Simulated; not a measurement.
# Ag4Na4O4, a composed functional: a self-consistent calculation at fixed positions

Program: an electronic-structure code (development build), plane waves with its own PAW datasets. The cell is a slab in vacuum. It was generated, and needn't be a real material.

## Input

Lengths are in Å, energies in eV and positions fractional. Keys for the starting density, mixing and convergence are left out.

```yaml
crystal:
  lattice:
    - [6.967354, 0.0, 0.0]
    - [-0.737629, -7.193489, 0.0]
    - [0.0, 0.0, 16.819219]
  atoms:
    - { symbol: Ag, position: [0.285746, 0.016297, 0.021171] }
    - { symbol: Ag, position: [0.985248, 0.699645, 0.023068] }
    - { symbol: Ag, position: [0.539685, 0.135577, 0.181579] }
    - { symbol: Ag, position: [0.844078, 0.452553, 0.188605] }
    - { symbol: Na, position: [0.573298, 0.737935, 0.103016] }
    - { symbol: Na, position: [0.640246, 0.35771, 0.026759] }
    - { symbol: Na, position: [0.253566, 0.403667, 0.0997] }
    - { symbol: Na, position: [0.202538, 0.809737, 0.18408] }
    - { symbol: O, position: [0.134585, 0.47857, 0.226979] }
    - { symbol: O, position: [0.257047, 0.730046, 0.056799] }
    - { symbol: O, position: [0.513795, 0.849721, 0.228233] }
    - { symbol: O, position: [0.566952, 0.422069, 0.150894] }
kpoints:
  mp_grid: { grid: [3, 3, 1], shift: [0.5, 0.0, 0.0] }
magnetization:
  spin_polarized: false
scf:
  occupations: { method: fermi_dirac, width: 0.0218 }
  lower_state_search: "off"
hamiltonian:
  pseudopotentials: { kind: paw }
  xc: { exchange: { rpbe: 0.16, pbe: 0.84 }, correlation: lda }
basis:
  ecutwfc: 420
```

## Result

- Free energy: -38871.0312 eV per cell, -3239.2526 eV per atom (its zero depends on the PAW datasets)
- Energy extrapolated to zero smearing: -38871.0131 eV per cell
- Valence electrons: 136
- k-points at the start of the run: 5
- Spin: not polarised

Electrons near each atom are the smooth valence density's integral over a sphere (radii in Å: Ag 1.40, Na 1.40, O 0.95). The spheres may overlap, only waves up to 11 Å⁻¹ are summed, and the values aren't ionic charges.

| Atom | Electrons |
|---|---|
| Ag 1 | 17.97 |
| Ag 2 | 18.11 |
| Ag 3 | 17.98 |
| Ag 4 | 18.09 |
| Na 5 | 8.35 |
| Na 6 | 8.31 |
| Na 7 | 8.32 |
| Na 8 | 8.36 |
| O 9 | 5.40 |
| O 10 | 5.62 |
| O 11 | 5.41 |
| O 12 | 5.60 |

Long-wave Fourier components of the smooth valence density, as its integral over the cell times exp(-iG·r), in electrons:

| h k l | d, Å | Re | Im |
|---|---|---|---|
| 0 0 1 | 16.819 | 88.9 | -78.6 |
| 0 0 2 | 8.410 | 8.15 | -73.7 |
| 0 1 0 | 7.194 | -11.2 | 8.55 |
| 1 0 0 | 6.931 | -11.8 | -10.3 |
| 0 1 1 | 6.614 | -6.09 | 23.9 |
| 0 1 -1 | 6.614 | -1.01 | -1.65 |
| 1 0 1 | 6.408 | -1.42 | 0.67 |
| 1 0 -1 | 6.408 | -6.33 | -27.2 |
| 0 0 3 | 5.606 | -14.0 | -14.9 |
| 0 1 2 | 5.466 | 9.73 | 28.6 |
| 0 1 -2 | 5.466 | 9.68 | 4.27 |
| 1 0 2 | 5.349 | 9.77 | -4.16 |
| 1 0 -2 | 5.349 | 12.5 | -33.1 |
| 1 -1 0 | 5.267 | -39.1 | -45.1 |

This state isn't known to be the ground state.
